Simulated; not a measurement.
# Ag3Bi3S6, PBE: a self-consistent calculation at fixed positions

Program: an electronic-structure code (development build), plane waves with its own PAW datasets. The cell is strained, with displaced atoms. It was generated, and needn't be a real material.

## Input

Lengths are in Å, energies in eV and positions fractional. Keys for the starting density, mixing and convergence are left out.

```yaml
crystal:
  lattice:
    - [2.02555, 3.489907, -0.185875]
    - [-1.967898, 3.456622, -0.022611]
    - [-0.764573, -0.563697, 18.434527]
  atoms:
    - { symbol: Ag, position: [0.00957, 0.978969, 0.990255] }
    - { symbol: Ag, position: [0.293449, 0.333073, 0.664251] }
    - { symbol: Ag, position: [0.682945, 0.648353, 0.319242] }
    - { symbol: Bi, position: [0.968576, 0.01944, 0.500684] }
    - { symbol: Bi, position: [0.312849, 0.369353, 0.157952] }
    - { symbol: Bi, position: [0.611976, 0.672383, 0.847741] }
    - { symbol: S, position: [0.961132, 0.049204, 0.255107] }
    - { symbol: S, position: [0.99562, 0.022355, 0.751925] }
    - { symbol: S, position: [0.335741, 0.269865, 0.92971] }
    - { symbol: S, position: [0.741464, 0.661932, 0.069964] }
    - { symbol: S, position: [0.377123, 0.245684, 0.414071] }
    - { symbol: S, position: [0.767523, 0.629349, 0.593719] }
kpoints:
  mp_grid: { grid: [5, 5, 1], shift: [0.5, 0.0, 0.5] }
magnetization:
  spin_polarized: false
scf:
  occupations: { method: fermi_dirac }
  lower_state_search: "off"
hamiltonian:
  pseudopotentials: { kind: paw }
  xc: pbe
basis:
  ecutwfc: 420
```

## Result

- Free energy: -65374.1576 eV per cell, -5447.8465 eV per atom (its zero depends on the PAW datasets)
- Energy extrapolated to zero smearing: -65374.1463 eV per cell
- Valence electrons: 138
- k-points at the start of the run: 13
- Spin: not polarised

Electrons near each atom are the smooth valence density's integral over a sphere (radii in Å: Ag 1.40, Bi 1.40, S 1.32). The spheres may overlap, only waves up to 11 Å⁻¹ are summed, and the values aren't ionic charges.

| Atom | Electrons |
|---|---|
| Ag 1 | 18.12 |
| Ag 2 | 18.18 |
| Ag 3 | 18.01 |
| Bi 4 | 12.72 |
| Bi 5 | 12.71 |
| Bi 6 | 12.70 |
| S 7 | 5.33 |
| S 8 | 5.25 |
| S 9 | 5.46 |
| S 10 | 5.38 |
| S 11 | 5.32 |
| S 12 | 5.50 |

Long-wave Fourier components of the smooth valence density, as the integral over the cell of the density times exp(-iG·r), in electrons:

| h k l | d, Å | Re | Im |
|---|---|---|---|
| 0 0 1 | 18.363 | 3.56 | 0.27 |
| 0 0 2 | 9.182 | 2.00 | 0.62 |
| 0 0 3 | 6.121 | 17.5 | 9.69 |
| 0 0 4 | 4.591 | 0.51 | 2.10 |
| 0 0 5 | 3.673 | -8.58 | -1.32 |
| 1 0 -1 | 3.478 | -8.17 | -3.59 |
| 1 0 0 | 3.473 | 5.57 | 0.03 |
| 1 1 0 | 3.468 | -3.05 | -1.26 |
| 1 1 -1 | 3.446 | 13.6 | -0.39 |
| 0 1 0 | 3.435 | -0.83 | -1.54 |
| 0 1 1 | 3.402 | 13.2 | 9.10 |
| 1 1 1 | 3.372 | 4.11 | -0.39 |
| 1 0 -2 | 3.363 | 47.1 | 5.85 |
| 0 1 -1 | 3.352 | -1.44 | 2.17 |

This state isn't known to be the ground state.
